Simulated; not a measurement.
# O4Na2Cu2, PBE +U: a self-consistent calculation at fixed positions

Program: an electronic-structure code (development build), plane waves with its own PAW datasets. The cell matches entry 1527508 of the Crystallography Open Database, at 1.042 times its volume per atom.

## Input

Lengths are in Å, energies in eV and positions fractional. Keys for the starting density, mixing and convergence are left out.

```yaml
crystal:
  lattice:
    - [5.57124495, 0.0, 0.0]
    - [-4.17879864, 5.31794388, 0.0]
    - [-1.3943115, -0.0340296, 3.2203438]
  atoms:
    - { symbol: O, position: [0.4025, 0.23, 0.92] }
    - { symbol: O, position: [0.9025, 0.23, 0.92] }
    - { symbol: O, position: [0.0975, 0.77, 0.08] }
    - { symbol: O, position: [0.5975, 0.77, 0.08] }
    - { symbol: Na, position: [0.25, 0.5, 0.5] }
    - { symbol: Na, position: [0.75, 0.5, 0.5] }
    - { symbol: Cu, position: [0.0, 0.0, 0.0] }
    - { symbol: Cu, position: [0.5, 0.0, 0.0] }
kpoints:
  mp_grid: { grid: [4, 4, 6], shift: [0.0, 0.5, 0.0] }
magnetization:
  spin_polarized: true
scf:
  occupations: { method: cold, width: 0.1359 }
hamiltonian:
  pseudopotentials: { kind: paw }
  xc: pbe
  hubbard:
    projectors: all-electron-ortho-atomic
    sites: [{ species: Cu, l: d, u_eff: 4.78 }]
basis:
  ecutwfc: 420
```

## Result

- Free energy: -18488.3717 eV per cell, -2311.0465 eV per atom (its zero depends on the PAW datasets)
- Energy extrapolated to zero smearing: -18488.3717 eV per cell
- Valence electrons: 80
- k-points at the start of the run: 48
- Spin: collinear, with every site's spin moment under 0.01 μB

Electrons near each atom are the smooth valence density's integral over a sphere (radii in Å: O 0.95, Na 1.40, Cu 1.40). The spheres may overlap, only waves up to 11 Å⁻¹ are summed, and the values aren't ionic charges.

| Atom | Electrons |
|---|---|
| O 1 | 5.61 |
| O 2 | 5.61 |
| O 3 | 5.61 |
| O 4 | 5.61 |
| Na 5 | 8.44 |
| Na 6 | 8.44 |
| Cu 7 | 19.51 |
| Cu 8 | 19.51 |

Long-wave Fourier components of the smooth valence density, as its integral over the cell times exp(-iG·r), in electrons:

| h k l | d, Å | Re | Im |
|---|---|---|---|
| 0 1 0 | 5.318 | 21.2 | 0.00 |
| 0 0 1 | 3.220 | 32.2 | 0.00 |
| 0 1 -1 | 2.768 | 34.3 | 0.00 |
| 0 1 1 | 2.742 | 50.1 | 0.00 |
| 0 2 0 | 2.659 | 23.9 | 0.00 |
| 2 -1 -1 | 2.489 | 5.32 | 0.00 |
| 2 -2 0 | 2.488 | 5.32 | 0.00 |
| 2 -2 -1 | 2.484 | 24.7 | 0.00 |
| 2 -1 0 | 2.483 | 24.7 | 0.00 |
| 2 0 -1 | 2.078 | 44.0 | 0.00 |
| 2 -3 0 | 2.078 | 44.0 | 0.00 |
| 2 -3 -1 | 2.070 | 16.7 | 0.00 |
| 2 0 0 | 2.069 | 16.7 | 0.00 |
| 0 2 -1 | 2.061 | 0.37 | 0.00 |

This state isn't known to be the ground state.
